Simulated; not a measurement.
# LaCo2B2, a composed functional: a self-consistent calculation at fixed positions

Program: an electronic-structure code (development build), plane waves with its own PAW datasets. The cell matches entry 1510997 of the Crystallography Open Database, at 1.024 times its volume per atom.

## Input

Lengths are in Å, energies in eV and positions fractional. Keys for the starting density, mixing and convergence are left out.

```yaml
crystal:
  lattice:
    - [0.0, 3.647805, 0.0]
    - [3.647805, 0.0, 0.0]
    - [1.823902, 1.823902, -5.152754]
  atoms:
    - { symbol: La, position: [0.0, 0.0, 0.0] }
    - { symbol: Co, position: [0.75, 0.25, 0.5] }
    - { symbol: Co, position: [0.25, 0.75, 0.5] }
    - { symbol: B, position: [0.375, 0.375, 0.25] }
    - { symbol: B, position: [0.625, 0.625, 0.75] }
kpoints:
  mp_grid: { grid: [5, 5, 4], shift: [0.0, 0.0, 0.0] }
magnetization:
  spin_polarized: false
scf:
  occupations: { method: fermi_dirac }
  lower_state_search: "off"
hamiltonian:
  pseudopotentials: { kind: paw }
  xc: { exchange: { pbe: 0.74, rpbe: 0.26 }, correlation: pbe }
basis:
  ecutwfc: 420
```

## Result

- Free energy: -16820.7611 eV per cell, -3364.1522 eV per atom (its zero depends on the PAW datasets)
- Energy extrapolated to zero smearing: -16820.7045 eV per cell
- Valence electrons: 51
- k-points at the start of the run: 33
- Spin: not polarised

Electrons near each atom are the smooth valence density's integral over a sphere (radii in Å: La 1.40, Co 1.39, B 1.15). The spheres may overlap, only waves up to 11 Å⁻¹ are summed, and the values aren't ionic charges.

| Atom | Electrons |
|---|---|
| La 1 | 8.36 |
| Co 2 | 16.91 |
| Co 3 | 16.91 |
| B 4 | 2.61 |
| B 5 | 2.61 |

Long-wave Fourier components of the smooth valence density, as its integral over the cell times exp(-iG·r), in electrons:

| h k l | d, Å | Re | Im |
|---|---|---|---|
| 0 0 1 | 5.153 | -22.9 | 0.00 |
| 0 1 0 | 3.439 | 2.64 | 0.00 |
| 0 1 1 | 3.439 | 2.64 | 0.00 |
| 1 0 0 | 3.439 | 2.64 | 0.00 |
| 1 0 1 | 3.439 | 2.64 | 0.00 |
| 1 1 1 | 2.579 | -18.0 | 0.00 |
| 1 -1 0 | 2.579 | -18.0 | 0.00 |
| 0 0 2 | 2.576 | 23.8 | 0.00 |
| 0 1 2 | 2.501 | 4.09 | 0.00 |
| 0 1 -1 | 2.501 | 4.09 | 0.00 |
| 1 0 2 | 2.501 | 4.09 | 0.00 |
| 1 0 -1 | 2.501 | 4.09 | 0.00 |
| 1 1 0 | 2.307 | 23.6 | 0.00 |
| 1 1 2 | 2.307 | 23.6 | 0.00 |

This state isn't known to be the ground state.
